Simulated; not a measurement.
# H8Y2B2, r2SCAN: a self-consistent calculation at fixed positions

Program: an electronic-structure code (development build), plane waves with its own PAW datasets. The cell is a known structure type with other elements put in, at an estimated volume. It was generated, and needn't be a real material.

## Input

Lengths are in Å, energies in eV and positions fractional. Keys for the starting density, mixing and convergence are left out.

```yaml
crystal:
  lattice:
    - [-7.141291, 0.0, 0.0]
    - [0.0, -2.938167, 2.929807]
    - [0.0, 2.938167, 2.929807]
  atoms:
    - { symbol: H, position: [0.75, 0.19602, 0.7549] }
    - { symbol: H, position: [0.25, 0.7549, 0.19602] }
    - { symbol: "Y", position: [0.0, 0.0, 0.0] }
    - { symbol: "Y", position: [0.5, 0.0, 0.0] }
    - { symbol: B, position: [0.75, 0.016, 0.48496] }
    - { symbol: B, position: [0.25, 0.48496, 0.016] }
    - { symbol: H, position: [0.90376, 0.82263, 0.47225] }
    - { symbol: H, position: [0.09624, 0.47225, 0.82263] }
    - { symbol: H, position: [0.59624, 0.82263, 0.47225] }
    - { symbol: H, position: [0.40376, 0.47225, 0.82263] }
    - { symbol: H, position: [0.75, 0.2399, 0.25086] }
    - { symbol: H, position: [0.25, 0.25086, 0.2399] }
kpoints:
  mp_grid: { grid: [3, 4, 4], shift: [0.0, 0.5, 0.5] }
magnetization:
  spin_polarized: false
scf:
  occupations: { method: fermi_dirac }
  lower_state_search: "off"
hamiltonian:
  pseudopotentials: { kind: paw }
  xc: r2scan
basis:
  ecutwfc: 500
```

## Result

- Free energy: -8161.9346 eV per cell, -680.1612 eV per atom (its zero depends on the PAW datasets)
- Energy extrapolated to zero smearing: -8161.8826 eV per cell
- Valence electrons: 36
- k-points at the start of the run: 12
- Spin: not polarised

Electrons near each atom are the smooth valence density's integral over a sphere (radii in Å: H 0.66, Y 1.40, B 1.15). The spheres may overlap, only waves up to 11 Å⁻¹ are summed, and the values aren't ionic charges.

| Atom | Electrons |
|---|---|
| H 1 | 0.74 |
| H 2 | 0.74 |
| Y 3 | 8.96 |
| Y 4 | 8.96 |
| B 5 | 3.16 |
| B 6 | 3.16 |
| H 7 | 0.71 |
| H 8 | 0.71 |
| H 9 | 0.71 |
| H 10 | 0.71 |
| H 11 | 0.72 |
| H 12 | 0.72 |

Long-wave Fourier components of the smooth valence density, as its integral over the cell times exp(-iG·r), in electrons:

| h k l | d, Å | Re | Im |
|---|---|---|---|
| 0 0 1 | 4.149 | 13.7 | -0.78 |
| 0 1 0 | 4.149 | 13.7 | -0.78 |
| 1 0 1 | 3.588 | -0.50 | -4.96 |
| 1 0 -1 | 3.588 | 0.50 | -4.96 |
| 1 1 0 | 3.588 | 0.50 | 4.96 |
| 1 -1 0 | 3.588 | -0.50 | 4.96 |
| 2 0 0 | 3.571 | 6.90 | 0.00 |
| 0 1 -1 | 2.938 | 6.21 | 0.00 |
| 0 1 1 | 2.930 | 6.92 | -2.22 |
| 1 1 -1 | 2.717 | 0.96 | 0.00 |
| 1 -1 1 | 2.717 | -0.96 | 0.00 |
| 2 0 1 | 2.707 | 8.73 | 1.69 |
| 2 0 -1 | 2.707 | 8.73 | -1.69 |
| 2 1 0 | 2.707 | 8.73 | 1.69 |

This state isn't known to be the ground state.
